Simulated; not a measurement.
# Au2Sr2Sb2, r2SCAN: a self-consistent calculation at fixed positions

Program: an electronic-structure code (development build), plane waves with its own PAW datasets. The cell matches entry 1510286 of the Crystallography Open Database, at 1.017 times its volume per atom.

## Input

Lengths are in Å, energies in eV and positions fractional. Keys for the starting density, mixing and convergence are left out.

```yaml
crystal:
  lattice:
    - [2.349104, 4.068768, 0.0]
    - [-2.349104, 4.068768, 0.0]
    - [0.0, 0.0, 8.744783]
  atoms:
    - { symbol: Au, position: [0.0, 0.0, 0.0] }
    - { symbol: Au, position: [0.0, 0.0, 0.5] }
    - { symbol: Sr, position: [0.3333, 0.3334, 0.25] }
    - { symbol: Sr, position: [0.6666, 0.6667, 0.75] }
    - { symbol: Sb, position: [0.3333, 0.3334, 0.75] }
    - { symbol: Sb, position: [0.6666, 0.6667, 0.25] }
kpoints:
  mp_grid: { grid: [5, 5, 2], shift: [0.0, 0.0, 0.0] }
magnetization:
  spin_polarized: false
scf:
  occupations: { method: fermi_dirac, width: 0.0119 }
  lower_state_search: "off"
hamiltonian:
  pseudopotentials: { kind: paw }
  xc: r2scan
basis:
  ecutwfc: 500
```

## Result

- Free energy: -46433.5466 eV per cell, -7738.9244 eV per atom (its zero depends on the PAW datasets)
- Energy extrapolated to zero smearing: -46433.5449 eV per cell
- Valence electrons: 88
- k-points at the start of the run: 18
- Spin: not polarised

Electrons near each atom are the smooth valence density's integral over a sphere (radii in Å: Au 1.40, Sr 1.40, Sb 1.40). The spheres may overlap, only waves up to 11 Å⁻¹ are summed, and the values aren't ionic charges.

| Atom | Electrons |
|---|---|
| Au 1 | 17.68 |
| Au 2 | 17.68 |
| Sr 3 | 8.32 |
| Sr 4 | 8.32 |
| Sb 5 | 13.30 |
| Sb 6 | 13.30 |

Long-wave Fourier components of the smooth valence density, as its integral over the cell times exp(-iG·r), in electrons:

| h k l | d, Å | Re | Im |
|---|---|---|---|
| 0 0 2 | 4.372 | -6.19 | 0.00 |
| 1 1 0 | 4.069 | 11.9 | 0.00 |
| 0 1 0 | 4.069 | 11.9 | 0.01 |
| 1 0 0 | 4.069 | 11.9 | -0.01 |
| 1 1 1 | 3.689 | -8.11 | 0.00 |
| 1 1 -1 | 3.689 | 8.11 | 0.00 |
| 0 1 1 | 3.689 | 8.11 | 0.00 |
| 0 1 -1 | 3.689 | -8.11 | 0.00 |
| 1 0 1 | 3.689 | 8.11 | 0.00 |
| 1 0 -1 | 3.689 | -8.11 | 0.00 |
| 1 1 2 | 2.979 | 36.8 | 0.00 |
| 1 1 -2 | 2.979 | 36.8 | 0.00 |
| 0 1 2 | 2.979 | 36.8 | 0.00 |
| 0 1 -2 | 2.979 | 36.8 | 0.00 |

This state isn't known to be the ground state.
